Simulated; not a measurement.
# Zn2Ti2O6, r2SCAN +U: a self-consistent calculation at fixed positions

Program: an electronic-structure code (development build), plane waves with its own PAW datasets. The cell is a known structure type with other elements put in, then strained and with its atoms displaced. It was generated, and needn't be a real material.

## Input

Lengths are in Å, energies in eV and positions fractional. Keys for the starting density, mixing and convergence are left out.

```yaml
crystal:
  lattice:
    - [2.109186, -1.604512, -4.139044]
    - [-0.133865, 2.847112, -4.269399]
    - [3.273968, 1.536971, 4.272576]
  atoms:
    - { symbol: Zn, position: [0.340768, 0.33862, 0.025542] }
    - { symbol: Zn, position: [0.658883, 0.651552, 0.969955] }
    - { symbol: Ti, position: [0.151365, 0.176869, 0.478153], spin: 1.0 }
    - { symbol: Ti, position: [0.846726, 0.841153, 0.534762], spin: 1.0 }
    - { symbol: O, position: [0.544024, 0.967916, 0.773386] }
    - { symbol: O, position: [0.268609, 0.540881, 0.769445] }
    - { symbol: O, position: [0.969215, 0.269846, 0.773999] }
    - { symbol: O, position: [0.459745, 0.021438, 0.230582] }
    - { symbol: O, position: [0.752381, 0.451844, 0.226906] }
    - { symbol: O, position: [0.041841, 0.741284, 0.241027] }
kpoints:
  mp_grid: { grid: [5, 4, 4], shift: [0.0, 0.0, 0.0] }
magnetization:
  spin_polarized: true
scf:
  occupations: { method: tetrahedron }
hamiltonian:
  pseudopotentials: { kind: paw }
  xc: r2scan
  hubbard:
    sites: [{ species: Ti, l: d, u: 3.6, j: 0.87 }]
    projectors: all-electron-ortho-atomic
basis:
  ecutwfc: 500
```

## Result

- Free energy: -15073.2904 eV per cell, -1507.3290 eV per atom (its zero depends on the PAW datasets)
- Valence electrons: 84
- k-points at the start of the run: 42
- Spin: collinear, with every site's spin moment under 0.01 μB

Electrons near each atom are the smooth valence density's integral over a sphere (radii in Å: Zn 1.40, Ti 1.40, O 0.95). The spheres may overlap, only waves up to 11 Å⁻¹ are summed, and the values aren't ionic charges.

| Atom | Electrons |
|---|---|
| Zn 1 | 12.83 |
| Zn 2 | 12.83 |
| Ti 3 | 11.45 |
| Ti 4 | 11.29 |
| O 5 | 5.80 |
| O 6 | 5.84 |
| O 7 | 5.87 |
| O 8 | 5.79 |
| O 9 | 5.81 |
| O 10 | 5.81 |

Long-wave Fourier components of the smooth valence density, as the integral over the cell of the density times exp(-iG·r), in electrons:

| h k l | d, Å | Re | Im |
|---|---|---|---|
| 0 0 1 | 4.622 | 5.68 | 0.93 |
| 1 1 -1 | 4.216 | -0.94 | -0.62 |
| 0 1 0 | 4.165 | -2.83 | -0.66 |
| 1 0 0 | 4.030 | -0.95 | -0.16 |
| 0 1 -1 | 3.790 | -18.7 | 0.00 |
| 1 0 -1 | 3.639 | -19.2 | 0.62 |
| 1 1 0 | 3.601 | -19.5 | -0.34 |
| 1 1 -2 | 2.784 | -15.5 | 0.04 |
| 0 1 1 | 2.680 | -14.5 | -0.50 |
| 1 0 1 | 2.661 | -15.8 | -0.12 |
| 1 2 -1 | 2.563 | 17.7 | 0.12 |
| 1 -1 0 | 2.490 | 15.8 | 0.81 |
| 2 1 -1 | 2.454 | 16.4 | 0.81 |
| 0 1 -2 | 2.389 | -1.72 | -0.39 |

This state isn't known to be the ground state.
